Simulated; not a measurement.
# NC2SiH3, HSE06: a self-consistent calculation at fixed positions

Program: an electronic-structure code (development build), plane waves with its own PAW datasets. The system is an isolated atom, molecule or cluster in a periodic box.

## Input

Lengths are in Å, energies in eV and positions fractional. Keys for the starting density, mixing and convergence are left out.

```yaml
crystal:
  lattice:
    - [12.317456, 0.0, 0.0]
    - [0.0, 10.133519, 0.0]
    - [0.0, 0.0, 10.35611]
  atoms:
    - { symbol: "N", position: [0.618286412, 0.499878049, 0.40749997] }
    - { symbol: C, position: [0.503136495, 0.481884298, 0.436586717] }
    - { symbol: C, position: [0.686995411, 0.483807878, 0.499727291], spin: -1.0 }
    - { symbol: Si, position: [0.42365926, 0.612644507, 0.446944276], spin: 1.0 }
    - { symbol: H, position: [0.46900135, 0.387355493, 0.449456541] }
    - { symbol: H, position: [0.661330681, 0.456162022, 0.59250003] }
    - { symbol: H, position: [0.313004589, 0.595486468, 0.467594078] }
kpoints:
  mp_grid: { grid: [1, 1, 1], shift: [0, 0, 0] }
magnetization:
  spin_polarized: true
scf:
  occupations: { method: fermi_dirac }
hamiltonian:
  pseudopotentials: { kind: paw }
  xc: hse06
basis:
  ecutwfc: 420
```

## Result

- Free energy: -1562.4155 eV per cell, -223.2022 eV per atom (its zero depends on the PAW datasets)
- Energy extrapolated to zero smearing: -1562.4155 eV per cell
- Valence electrons: 20
- k-points at the start of the run: 1
- Spin: collinear
- Total spin moment of the cell: about 0.0 μB

Electrons near each atom are the smooth valence density's integral over a sphere (radii in Å: N 1.02, C 1.06, Si 1.40, H 0.66). The spheres may overlap, only waves up to 11 Å⁻¹ are summed, and the values aren't ionic charges. The spin moments are the program's own, from other spheres that don't overlap.

| Atom | Electrons | Spin moment, μB |
|---|---|---|
| N 1 | 5.34 | -0.03 |
| C 2 | 4.46 | -0.04 |
| C 3 | 4.37 | -0.15 |
| Si 4 | 3.95 | 0.06 |
| H 5 | 0.90 | 0.01 |
| H 6 | 0.90 | -0.04 |
| H 7 | 0.76 | 0.05 |

Long-wave Fourier components of the smooth valence density, as its integral over the cell times exp(-iG·r), in electrons:

| h k l | d, Å | Re | Im |
|---|---|---|---|
| 1 0 0 | 12.318 | -14.0 | 5.07 |
| 0 0 1 | 10.356 | -17.3 | -5.41 |
| 0 1 0 | 10.133 | -17.6 | 1.16 |
| 1 0 1 | 7.927 | 12.8 | 0.08 |
| 1 0 -1 | 7.927 | 11.3 | -8.82 |
| 1 1 0 | 7.826 | 14.1 | -6.22 |
| 1 -1 0 | 7.826 | 10.4 | -4.60 |
| 0 1 1 | 7.243 | 15.8 | 3.82 |
| 0 1 -1 | 7.243 | 14.7 | -5.73 |
| 1 1 1 | 6.244 | -13.4 | 1.15 |
| 1 1 -1 | 6.244 | -10.9 | 9.48 |
| 1 -1 1 | 6.244 | -9.44 | 0.33 |
| 1 -1 -1 | 6.244 | -8.26 | 7.71 |
| 2 0 0 | 6.159 | 2.92 | -4.57 |

This state isn't known to be the ground state.
